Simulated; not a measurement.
# Ru4Nd2, PBE +U with spin-orbit coupling: a self-consistent calculation at fixed positions

Program: an electronic-structure code (development build), plane waves with its own PAW datasets. The cell matches entry 1538953 of the Crystallography Open Database, at 0.962 times its volume per atom.

## Input

Lengths are in Å, energies in eV and positions fractional. Keys for the starting density, mixing and convergence are left out.

```yaml
crystal:
  lattice:
    - [0.0, 3.75451912, 3.75451912]
    - [3.75451912, 0.0, 3.75451912]
    - [3.75451912, 3.75451912, 0.0]
  atoms:
    - { symbol: Ru, position: [0.625, 0.625, 0.625], spin: 2, spin_axis: [1.0, 0.0, 0.0] }
    - { symbol: Ru, position: [0.125, 0.625, 0.625], spin: 2, spin_axis: [-0.5, 0.86602, 0.0] }
    - { symbol: Ru, position: [0.625, 0.625, 0.125], spin: 2, spin_axis: [-0.49999, -0.86603, 0.0] }
    - { symbol: Ru, position: [0.625, 0.125, 0.625], spin: 2, spin_axis: [1.0, 1.0e-05, 0.0] }
    - { symbol: Nd, position: [0.0, 0.0, 0.0], spin: 3, spin_axis: [-0.50002, 0.86602, 0.0] }
    - { symbol: Nd, position: [0.25, 0.25, 0.25], spin: 3, spin_axis: [-0.49998, -0.86604, 0.0] }
kpoints:
  mp_grid: { grid: [4, 4, 4], shift: [0.0, 0.0, 0.0] }
magnetization:
  noncollinear: true
  spin_orbit: true
scf:
  occupations: { method: fermi_dirac, width: 0.0317 }
hamiltonian:
  pseudopotentials: { kind: paw_fr }
  xc: pbe
  hubbard:
    projectors: all-electron-ortho-atomic
    sites:
      - { species: Nd, l: f, u_eff: 5.3 }
      - { species: Ru, l: d, u_eff: 1.95 }
basis:
  ecutwfc: 420
```

## Result

- Free energy: -38189.1054 eV per cell, -6364.8509 eV per atom (its zero depends on the PAW datasets)
- Energy extrapolated to zero smearing: -38189.0967 eV per cell
- Valence electrons: 92
- k-points at the start of the run: 64
- Spin: spinor wavefunctions
- Total spin moment of the cell: about (-3.3, 0.1, 2.9) μB

Electrons near each atom are the smooth valence density's integral over a sphere (radii in Å: Ru 1.40, Nd 1.40). The spheres may overlap, only waves up to 11 Å⁻¹ are summed, and the values aren't ionic charges. The spin moments are the program's own, under a smooth weight round each atom that overlaps its neighbours', so an atom can show some of a neighbour's spin and they needn't add up to the total.

| Atom | Electrons | Spin moment (x, y, z), μB |
|---|---|---|
| Ru 1 | 15.35 | 0.31, -0.01, -0.28 |
| Ru 2 | 15.35 | 0.31, 0.01, -0.27 |
| Ru 3 | 15.35 | 0.31, -0.03, -0.27 |
| Ru 4 | 15.35 | 0.31, -0.01, -0.28 |
| Nd 5 | 11.67 | -2.06, 0.06, 1.84 |
| Nd 6 | 11.67 | -2.06, 0.04, 1.84 |

Eigenvalues of the Hubbard occupation matrices (spin and orbital together):

- Ru 1 4d: 0.60 0.61 0.68 0.70 0.72 0.74 0.75 0.83 0.86 0.86
- Ru 2 4d: 0.60 0.61 0.68 0.69 0.71 0.74 0.77 0.83 0.85 0.87
- Ru 3 4d: 0.60 0.61 0.68 0.69 0.71 0.74 0.77 0.83 0.85 0.87
- Ru 4 4d: 0.60 0.61 0.68 0.70 0.72 0.74 0.75 0.83 0.86 0.86
- Nd 5 4f: 0.00 0.01 0.01 0.01 0.01 0.01 0.01 0.01 0.02 0.02 0.02 0.99 0.99 0.99
- Nd 6 4f: 0.00 0.01 0.01 0.01 0.01 0.01 0.01 0.01 0.02 0.02 0.02 0.99 0.99 0.99

Long-wave Fourier components of the smooth valence density, as its integral over the cell times exp(-iG·r), in electrons:

| h k l | d, Å | Re | Im |
|---|---|---|---|
| 0 0 1 | 4.335 | -8.22 | 8.22 |
| 0 1 0 | 4.335 | -8.22 | 8.22 |
| 1 0 0 | 4.335 | -8.22 | 8.22 |
| 1 1 1 | 4.335 | -8.22 | -8.22 |
| 0 1 -1 | 2.655 | 10.8 | 0.00 |
| 1 0 -1 | 2.655 | 10.8 | 0.00 |
| 1 1 2 | 2.655 | 10.8 | 0.00 |
| 1 2 1 | 2.655 | 10.8 | 0.00 |
| 1 -1 0 | 2.655 | 10.8 | 0.00 |
| 2 1 1 | 2.655 | 10.8 | 0.00 |
| 0 1 2 | 2.264 | 14.1 | 14.1 |
| 0 2 1 | 2.264 | 14.1 | 14.1 |
| 1 0 2 | 2.264 | 14.1 | 14.1 |
| 1 1 -1 | 2.264 | 14.1 | -14.1 |

This state isn't known to be the ground state. An open f shell has many self-consistent states, and a run often ends in a higher one.
